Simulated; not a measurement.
# GdBiTlO4I, PBE +U: a self-consistent calculation at fixed positions

Program: an electronic-structure code (development build), plane waves with its own PAW datasets. The cell is a crystal's, with a point defect. It was generated, and needn't be a real material.

## Input

Lengths are in Å, energies in eV and positions fractional. Keys for the starting density, mixing and convergence are left out.

```yaml
crystal:
  lattice:
    - [4.077325, -0.030326, -0.066219]
    - [-0.030326, 3.9031, 0.036483]
    - [-0.161562, 0.089011, 9.449603]
  atoms:
    - { symbol: Gd, position: [0.995331, 0.089222, 0.994089], spin: 7.0 }
    - { symbol: Bi, position: [0.482739, 0.527481, 0.740419] }
    - { symbol: Tl, position: [0.510108, 0.490249, 0.237336] }
    - { symbol: O, position: [0.452339, 0.996184, 0.842857] }
    - { symbol: O, position: [0.016166, 0.515764, 0.841067] }
    - { symbol: O, position: [0.507229, 0.025007, 0.098516] }
    - { symbol: O, position: [0.032804, 0.513412, 0.154536] }
    - { symbol: I, position: [0.023634, 0.941541, 0.485797] }
kpoints:
  mp_grid: { grid: [5, 5, 2], shift: [0.5, 0.0, 0.5] }
magnetization:
  spin_polarized: true
scf:
  occupations: { method: fermi_dirac }
hamiltonian:
  pseudopotentials: { kind: paw }
  xc: pbe
  hubbard:
    sites: [{ species: Gd, l: f, u_eff: 2.74 }]
    projectors: all-electron-ortho-atomic
basis:
  ecutwfc: 420
```

## Result

- Free energy: -42957.2516 eV per cell, -5369.6564 eV per atom (its zero depends on the PAW datasets)
- Energy extrapolated to zero smearing: -42957.2440 eV per cell
- Valence electrons: 87
- k-points at the start of the run: 25
- Spin: collinear
- Total spin moment of the cell: about 7.0 μB

Electrons near each atom are the smooth valence density's integral over a sphere (radii in Å: Gd 1.40, Bi 1.40, Tl 1.40, O 0.95, I 1.40). The spheres may overlap, only waves up to 11 Å⁻¹ are summed, and the values aren't ionic charges. The spin moments are the program's own, from other spheres that don't overlap.

| Atom | Electrons | Spin moment, μB |
|---|---|---|
| Gd 1 | 15.87 | 6.78 |
| Bi 2 | 12.81 | 0.00 |
| Tl 3 | 11.24 | 0.00 |
| O 4 | 5.69 | 0.00 |
| O 5 | 5.71 | -0.01 |
| O 6 | 5.65 | -0.01 |
| O 7 | 5.64 | -0.01 |
| I 8 | 15.07 | 0.01 |

Eigenvalues of the Hubbard occupation matrices (spin up; spin down):

- Gd 1 4f: 1.00 1.00 1.00 1.00 1.00 1.00 1.00; 0.01 0.01 0.01 0.01 0.01 0.01 0.03

Long-wave Fourier components of the smooth valence density, as its integral over the cell times exp(-iG·r), in electrons:

| h k l | d, Å | Re | Im |
|---|---|---|---|
| 0 0 1 | 9.444 | 15.4 | 2.58 |
| 0 0 2 | 4.722 | 2.02 | 0.27 |
| 1 0 0 | 4.075 | 6.60 | -4.91 |
| 0 1 0 | 3.902 | 3.95 | -0.88 |
| 1 0 -1 | 3.788 | -3.16 | 3.42 |
| 1 0 1 | 3.697 | 1.54 | -1.96 |
| 0 1 1 | 3.630 | -1.46 | -11.2 |
| 0 1 -1 | 3.583 | 2.68 | -10.3 |
| 0 0 3 | 3.148 | -14.6 | -6.66 |
| 1 0 -2 | 3.137 | 31.6 | -4.84 |
| 1 0 2 | 3.036 | 33.1 | 5.34 |
| 0 1 2 | 3.036 | 35.2 | 0.99 |
| 0 1 -2 | 2.981 | 36.5 | -7.84 |
| 1 -1 0 | 2.840 | 12.9 | 0.88 |

This state isn't known to be the ground state.
